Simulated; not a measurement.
# Ag2B2O6, HSE06: a self-consistent calculation at fixed positions

Program: an electronic-structure code (development build), plane waves with its own PAW datasets. The cell is a known structure type with other elements put in, then strained and with its atoms displaced. It was generated, and needn't be a real material.

## Input

Lengths are in Å, energies in eV and positions fractional. Keys for the starting density, mixing and convergence are left out.

```yaml
crystal:
  lattice:
    - [2.1264, 3.817876, 0.056305]
    - [-2.228838, 3.877019, -0.011396]
    - [-2.129988, 1.336831, 4.245845]
  atoms:
    - { symbol: Ag, position: [0.364579, 0.276407, 0.07291] }
    - { symbol: Ag, position: [0.63084, 0.707087, 0.928005] }
    - { symbol: B, position: [0.145489, 0.685081, 0.469463] }
    - { symbol: B, position: [0.815037, 0.334381, 0.514709] }
    - { symbol: O, position: [0.562816, 0.226254, 0.711105] }
    - { symbol: O, position: [0.202932, 0.842513, 0.707748] }
    - { symbol: O, position: [0.946293, 0.485927, 0.698944] }
    - { symbol: O, position: [0.451869, 0.757428, 0.286036] }
    - { symbol: O, position: [0.782822, 0.177272, 0.270266] }
    - { symbol: O, position: [0.057993, 0.519034, 0.29231] }
kpoints:
  mp_grid: { grid: [3, 3, 3], shift: [0, 0, 0] }
magnetization:
  spin_polarized: false
scf:
  occupations: { method: fermi_dirac, width: 0.0516 }
hamiltonian:
  pseudopotentials: { kind: paw }
  xc: hse06
basis:
  ecutwfc: 420
```

## Result

The hybrid ran on the mesh above. Its free energy and density were then corrected to a 5×5×4 mesh, by adding the change that a PBE run showed between the two meshes.

- Free energy: -18884.5804 eV per cell, -1888.4580 eV per atom (its zero depends on the PAW datasets)
- Valence electrons: 80
- k-points at the start of the run: 14
- Spin: not polarised

Electrons near each atom are the smooth valence density's integral over a sphere (radii in Å: Ag 1.40, B 1.15, O 0.95). The spheres may overlap, only waves up to 11 Å⁻¹ are summed, and the values aren't ionic charges.

| Atom | Electrons |
|---|---|
| Ag 1 | 19.53 |
| Ag 2 | 19.58 |
| B 3 | 3.97 |
| B 4 | 4.13 |
| O 5 | 5.95 |
| O 6 | 5.92 |
| O 7 | 5.93 |
| O 8 | 6.00 |
| O 9 | 5.96 |
| O 10 | 5.95 |

Long-wave Fourier components of the smooth valence density, as its integral over the cell times exp(-iG·r), in electrons:

| h k l | d, Å | Re | Im |
|---|---|---|---|
| 0 0 1 | 4.271 | 16.2 | -0.48 |
| 1 1 0 | 3.671 | -11.6 | -0.84 |
| 0 1 1 | 3.651 | -12.1 | -0.30 |
| 1 0 0 | 3.626 | -14.8 | 0.27 |
| 0 1 0 | 3.320 | -10.7 | -0.32 |
| 1 1 1 | 3.315 | -7.77 | -0.40 |
| 1 0 -1 | 3.188 | -11.7 | -0.27 |
| 1 0 1 | 2.474 | -19.2 | 0.37 |
| 1 1 -1 | 2.446 | -17.3 | -0.98 |
| 0 1 2 | 2.433 | -19.2 | -1.10 |
| 1 2 1 | 2.236 | 8.60 | 2.40 |
| 2 1 0 | 2.183 | 11.0 | 2.08 |
| 1 -1 -1 | 2.176 | 11.2 | -0.08 |
| 0 1 -1 | 2.151 | 4.23 | -0.80 |

This state isn't known to be the ground state.
